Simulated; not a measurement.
# LaSi3Ir, r2SCAN: a self-consistent calculation at fixed positions

Program: an electronic-structure code (development build), plane waves with its own PAW datasets. The cell is strained, with displaced atoms. It was generated, and needn't be a real material.

## Input

Lengths are in Å, energies in eV and positions fractional. Keys for the starting density, mixing and convergence are left out.

```yaml
crystal:
  lattice:
    - [-0.027318, 4.26286, -0.048676]
    - [4.563976, -0.027318, -0.094456]
    - [2.376849, 2.173695, -4.884401]
  atoms:
    - { symbol: La, position: [0.985356, 0.990033, 0.012964] }
    - { symbol: Si, position: [0.76142, 0.2635, 0.475667] }
    - { symbol: Si, position: [0.258789, 0.759749, 0.476416] }
    - { symbol: Ir, position: [0.664185, 0.660365, 0.690735] }
    - { symbol: Si, position: [0.389883, 0.416988, 0.179236] }
kpoints:
  mp_grid: { grid: [5, 5, 4], shift: [0.5, 0.0, 0.5] }
magnetization:
  spin_polarized: false
scf:
  occupations: { method: fermi_dirac }
  lower_state_search: "off"
hamiltonian:
  pseudopotentials: { kind: paw }
  xc: r2scan
basis:
  ecutwfc: 500
```

## Result

- Free energy: -20134.7127 eV per cell, -4026.9425 eV per atom (its zero depends on the PAW datasets)
- Energy extrapolated to zero smearing: -20134.6813 eV per cell
- Valence electrons: 40
- k-points at the start of the run: 50
- Spin: not polarised

Electrons near each atom are the smooth valence density's integral over a sphere (radii in Å: La 1.40, Si 1.40, Ir 1.40). The spheres may overlap, only waves up to 11 Å⁻¹ are summed, and the values aren't ionic charges.

| Atom | Electrons |
|---|---|
| La 1 | 8.22 |
| Si 2 | 3.47 |
| Si 3 | 3.63 |
| Ir 4 | 16.34 |
| Si 5 | 3.57 |

Long-wave Fourier components of the smooth valence density, as its integral over the cell times exp(-iG·r), in electrons:

| h k l | d, Å | Re | Im |
|---|---|---|---|
| 0 0 1 | 4.809 | -1.66 | 9.23 |
| 0 1 1 | 4.192 | -3.09 | -9.31 |
| 0 1 0 | 4.053 | -2.53 | 10.1 |
| 1 0 1 | 3.931 | -3.56 | -8.95 |
| 1 0 0 | 3.863 | -2.03 | 9.90 |
| 1 -1 0 | 3.134 | 13.4 | 0.05 |
| 1 1 1 | 3.094 | 13.2 | -0.61 |
| 0 1 2 | 2.678 | 11.8 | -1.90 |
| 1 1 2 | 2.659 | 2.48 | 7.99 |
| 1 -1 -1 | 2.641 | 1.19 | -7.16 |
| 1 -1 1 | 2.611 | 1.70 | 7.52 |
| 1 0 2 | 2.591 | 11.0 | -1.93 |
| 0 1 -1 | 2.571 | 11.1 | 1.35 |
| 1 1 0 | 2.548 | 0.32 | -6.52 |

This state isn't known to be the ground state.
